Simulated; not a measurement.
# Ni2Se4, revPBE: a self-consistent calculation at fixed positions

Program: an electronic-structure code (development build), plane waves with its own PAW datasets. The cell is a known structure type with other elements put in, at an estimated volume. It was generated, and needn't be a real material.

## Input

Lengths are in Å, energies in eV and positions fractional. Keys for the starting density, mixing and convergence are left out.

```yaml
crystal:
  lattice:
    - [4.74923865, 0.0, 0.0]
    - [0.0, 5.73082454, 0.0]
    - [0.0, 0.0, 3.55273085]
  atoms:
    - { symbol: Ni, position: [0.0, 0.0, 0.0] }
    - { symbol: Ni, position: [0.5, 0.5, 0.5] }
    - { symbol: Se, position: [0.2148, 0.3692, 0.0] }
    - { symbol: Se, position: [0.7852, 0.6308, 0.0] }
    - { symbol: Se, position: [0.7148, 0.1308, 0.5] }
    - { symbol: Se, position: [0.2852, 0.8692, 0.5] }
kpoints:
  mp_grid: { grid: [4, 3, 5], shift: [0.0, 0.0, 0.5] }
magnetization:
  spin_polarized: false
scf:
  occupations: { method: gaussian, width: 0.1092 }
  lower_state_search: "off"
hamiltonian:
  pseudopotentials: { kind: paw }
  xc: revpbe
basis:
  ecutwfc: 420
```

## Result

- Free energy: -33580.6695 eV per cell, -5596.7782 eV per atom (its zero depends on the PAW datasets)
- Energy extrapolated to zero smearing: -33580.6637 eV per cell
- Valence electrons: 100
- k-points at the start of the run: 18
- Spin: not polarised

Electrons near each atom are the smooth valence density's integral over a sphere (radii in Å: Ni 1.38, Se 1.40). The spheres may overlap, only waves up to 11 Å⁻¹ are summed, and the values aren't ionic charges.

| Atom | Electrons |
|---|---|
| Ni 1 | 18.14 |
| Ni 2 | 18.14 |
| Se 3 | 15.16 |
| Se 4 | 15.16 |
| Se 5 | 15.16 |
| Se 6 | 15.16 |

Long-wave Fourier components of the smooth valence density, as its integral over the cell times exp(-iG·r), in electrons:

| h k l | d, Å | Re | Im |
|---|---|---|---|
| 1 1 0 | 3.657 | 22.3 | 0.00 |
| 1 -1 0 | 3.657 | 22.3 | 0.00 |
| 0 1 1 | 3.020 | -2.26 | 0.00 |
| 0 1 -1 | 3.020 | -2.26 | 0.00 |
| 0 2 0 | 2.865 | 23.6 | 0.00 |
| 1 0 1 | 2.845 | 35.7 | 0.00 |
| 1 0 -1 | 2.845 | 35.7 | 0.00 |
| 1 1 1 | 2.548 | -27.5 | 0.00 |
| 1 1 -1 | 2.548 | -27.5 | 0.00 |
| 1 -1 1 | 2.548 | 27.5 | 0.00 |
| 1 -1 -1 | 2.548 | 27.5 | 0.00 |
| 1 2 0 | 2.453 | 36.5 | 0.00 |
| 1 -2 0 | 2.453 | -36.5 | 0.00 |
| 2 0 0 | 2.375 | -9.33 | 0.00 |

This state isn't known to be the ground state.
